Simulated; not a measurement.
# Er3Au2RhAl3, a composed functional: a self-consistent calculation at fixed positions

Program: an electronic-structure code (development build), plane waves with its own PAW datasets. The cell is a known structure type with other elements put in, then strained and with its atoms displaced. It was generated, and needn't be a real material.

## Input

Lengths are in Å, energies in eV and positions fractional. Keys for the starting density, mixing and convergence are left out.

```yaml
crystal:
  lattice:
    - [6.814564, 0.000114, -5.9e-05]
    - [-3.407183, 5.902043, 7.6e-05]
    - [-3.6e-05, 3.3e-05, 4.1348]
  atoms:
    - { symbol: Er, position: [0.003682, 0.405268, 0.497983] }
    - { symbol: Er, position: [0.412286, 0.011486, 0.48966] }
    - { symbol: Er, position: [0.579553, 0.574875, 0.501799] }
    - { symbol: Au, position: [0.668685, 0.331681, 0.00791] }
    - { symbol: Au, position: [0.324587, 0.664848, 0.999037] }
    - { symbol: Rh, position: [0.00423, 0.000825, 0.502244] }
    - { symbol: Al, position: [0.771603, 0.000194, 0.010202] }
    - { symbol: Al, position: [0.235523, 0.234661, 0.003512] }
    - { symbol: Al, position: [0.997279, 0.764643, 0.003777] }
kpoints:
  mp_grid: { grid: [3, 3, 4], shift: [0.0, 0.0, 0.0] }
magnetization:
  spin_polarized: false
scf:
  occupations: { method: gaussian, width: 0.2761 }
  lower_state_search: "off"
hamiltonian:
  pseudopotentials: { kind: paw }
  xc:
    exchange: { pbe: { weight: 1.0, kappa: 0.978, mu: 0.2613 } }
    correlation: lda
basis:
  ecutwfc: 420
```

## Result

- Free energy: -71465.9303 eV per cell, -7940.6589 eV per atom (its zero depends on the PAW datasets)
- Energy extrapolated to zero smearing: -71465.0739 eV per cell
- Valence electrons: 130
- k-points at the start of the run: 19
- Spin: not polarised

Electrons near each atom are the smooth valence density's integral over a sphere (radii in Å: Er 1.40, Au 1.40, Rh 1.40, Al 1.40). The spheres may overlap, only waves up to 11 Å⁻¹ are summed, and the values aren't ionic charges.

| Atom | Electrons |
|---|---|
| Er 1 | 20.22 |
| Er 2 | 20.22 |
| Er 3 | 20.19 |
| Au 4 | 18.19 |
| Au 5 | 18.16 |
| Rh 6 | 16.59 |
| Al 7 | 2.32 |
| Al 8 | 2.38 |
| Al 9 | 2.35 |

Long-wave Fourier components of the smooth valence density, as its integral over the cell times exp(-iG·r), in electrons:

| h k l | d, Å | Re | Im |
|---|---|---|---|
| 0 1 0 | 5.902 | -13.1 | -3.75 |
| 1 0 0 | 5.902 | -12.2 | -2.02 |
| 1 -1 0 | 5.902 | -12.1 | -1.17 |
| 0 0 1 | 4.135 | -31.9 | -1.76 |
| 1 1 0 | 3.408 | 18.8 | -26.8 |
| 1 -2 0 | 3.408 | 16.4 | -30.3 |
| 2 -1 0 | 3.407 | 17.0 | 30.7 |
| 0 1 1 | 3.386 | -13.4 | 2.13 |
| 0 1 -1 | 3.386 | -11.6 | 3.39 |
| 1 0 -1 | 3.386 | -11.7 | 0.16 |
| 1 -1 -1 | 3.386 | -13.7 | -0.97 |
| 1 0 1 | 3.386 | -11.6 | 2.03 |
| 1 -1 1 | 3.386 | -15.8 | 2.24 |
| 0 2 0 | 2.951 | 26.8 | -0.71 |

This state isn't known to be the ground state.
